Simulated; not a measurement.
# Eu2Ag2S2F2, PBE: a self-consistent calculation at fixed positions

Program: an electronic-structure code (development build), plane waves with its own PAW datasets. The cell is a known structure type with other elements put in, then strained and with its atoms displaced. It was generated, and needn't be a real material.

## Input

Lengths are in Å, energies in eV and positions fractional. Keys for the starting density, mixing and convergence are left out.

```yaml
crystal:
  lattice:
    - [4.007991, -0.028454, 0.086651]
    - [-0.028454, 4.23851, 0.04374]
    - [0.192278, 0.097058, 9.179658]
  atoms:
    - { symbol: Eu, position: [0.249376, 0.246588, 0.344146] }
    - { symbol: Eu, position: [0.750313, 0.745342, 0.651581] }
    - { symbol: Ag, position: [0.758591, 0.26422, 0.999707] }
    - { symbol: Ag, position: [0.263255, 0.741674, 0.995631] }
    - { symbol: S, position: [0.7305, 0.755769, 0.2003] }
    - { symbol: S, position: [0.275241, 0.237216, 0.803496] }
    - { symbol: F, position: [0.74945, 0.248601, 0.491036] }
    - { symbol: F, position: [0.246038, 0.75743, 0.501934] }
kpoints:
  mp_grid: { grid: [5, 4, 2], shift: [0.0, 0.5, 0.5] }
magnetization:
  spin_polarized: false
scf:
  occupations: { method: fermi_dirac }
  lower_state_search: "off"
hamiltonian:
  pseudopotentials: { kind: paw }
  xc: pbe
basis:
  ecutwfc: 420
```

## Result

- Free energy: -36131.0985 eV per cell, -4516.3873 eV per atom (its zero depends on the PAW datasets)
- Energy extrapolated to zero smearing: -36130.1837 eV per cell
- Valence electrons: 98
- k-points at the start of the run: 20
- Spin: not polarised

Electrons near each atom are the smooth valence density's integral over a sphere (radii in Å: Eu 1.40, Ag 1.40, S 1.32, F 0.96). The spheres may overlap, only waves up to 11 Å⁻¹ are summed, and the values aren't ionic charges.

| Atom | Electrons |
|---|---|
| Eu 1 | 14.69 |
| Eu 2 | 14.69 |
| Ag 3 | 18.01 |
| Ag 4 | 18.01 |
| S 5 | 5.25 |
| S 6 | 5.27 |
| F 7 | 6.72 |
| F 8 | 6.72 |

Long-wave Fourier components of the smooth valence density, as its integral over the cell times exp(-iG·r), in electrons:

| h k l | d, Å | Re | Im |
|---|---|---|---|
| 0 0 1 | 9.172 | 8.25 | -0.06 |
| 0 0 2 | 4.586 | 28.1 | 1.41 |
| 0 1 0 | 4.237 | -1.45 | 0.05 |
| 1 0 0 | 4.005 | -1.35 | 0.06 |
| 0 1 1 | 3.878 | -15.1 | -0.66 |
| 0 1 -1 | 3.816 | 10.6 | 0.05 |
| 1 0 1 | 3.729 | -12.1 | -0.45 |
| 1 0 -1 | 3.614 | 10.2 | -0.11 |
| 0 1 2 | 3.146 | 20.6 | 0.98 |
| 1 0 2 | 3.083 | 22.1 | 0.30 |
| 0 1 -2 | 3.080 | -23.7 | -0.05 |
| 0 0 3 | 3.057 | 29.3 | 1.33 |
| 1 0 -2 | 2.955 | -20.5 | 0.52 |
| 1 -1 0 | 2.932 | -11.6 | 0.22 |

This state isn't known to be the ground state.
